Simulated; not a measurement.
# Ti2Sn4, PBE: a self-consistent calculation at fixed positions

Program: an electronic-structure code (development build), plane waves with its own PAW datasets. The cell is a known structure type with other elements put in, then strained and with its atoms displaced. It was generated, and needn't be a real material.

## Input

Lengths are in Å, energies in eV and positions fractional. Keys for the starting density, mixing and convergence are left out.

```yaml
crystal:
  lattice:
    - [3.8e-05, 2.774982, 4.756353]
    - [0.002494, -2.788325, 4.764163]
    - [4.912105, 2.779489, -0.002599]
  atoms:
    - { symbol: Ti, position: [0.966724, 0.987851, 0.007945] }
    - { symbol: Ti, position: [0.260398, 0.2192, 0.494077] }
    - { symbol: Sn, position: [0.653776, 0.37471, 0.606279] }
    - { symbol: Sn, position: [0.318867, 0.692168, 0.355851] }
    - { symbol: Sn, position: [0.565142, 0.916101, 0.835288] }
    - { symbol: Sn, position: [0.8618, 0.646883, 0.178268] }
kpoints:
  mp_grid: { grid: [4, 4, 4], shift: [0.0, 0.0, 0.0] }
magnetization:
  spin_polarized: false
scf:
  occupations: { method: fermi_dirac }
  lower_state_search: "off"
hamiltonian:
  pseudopotentials: { kind: paw }
  xc: pbe
basis:
  ecutwfc: 420
```

## Result

- Free energy: -29095.9981 eV per cell, -4849.3330 eV per atom (its zero depends on the PAW datasets)
- Energy extrapolated to zero smearing: -29095.9476 eV per cell
- Valence electrons: 80
- k-points at the start of the run: 36
- Spin: not polarised

Electrons near each atom are the smooth valence density's integral over a sphere (radii in Å: Ti 1.40, Sn 1.40). The spheres may overlap, only waves up to 11 Å⁻¹ are summed, and the values aren't ionic charges.

| Atom | Electrons |
|---|---|
| Ti 1 | 10.79 |
| Ti 2 | 10.79 |
| Sn 3 | 12.42 |
| Sn 4 | 12.41 |
| Sn 5 | 12.37 |
| Sn 6 | 12.42 |

Long-wave Fourier components of the smooth valence density, as its integral over the cell times exp(-iG·r), in electrons:

| h k l | d, Å | Re | Im |
|---|---|---|---|
| 0 0 1 | 4.913 | -5.04 | -3.15 |
| 1 1 0 | 4.760 | -0.43 | -1.88 |
| 0 1 0 | 4.321 | 2.61 | 7.65 |
| 0 1 -1 | 4.318 | 2.33 | 4.56 |
| 1 0 0 | 4.312 | -4.78 | 3.98 |
| 1 0 1 | 4.310 | 5.55 | 0.79 |
| 1 1 1 | 3.420 | -3.56 | 3.39 |
| 1 1 -1 | 3.418 | -7.43 | 5.94 |
| 1 -1 1 | 2.782 | -0.06 | 2.48 |
| 0 1 1 | 2.709 | 23.0 | 19.3 |
| 0 1 -2 | 2.706 | 16.9 | -25.5 |
| 1 0 -1 | 2.706 | 17.5 | 22.0 |
| 1 0 2 | 2.704 | 21.0 | -16.5 |
| 1 2 0 | 2.658 | -5.86 | 0.86 |

This state isn't known to be the ground state.
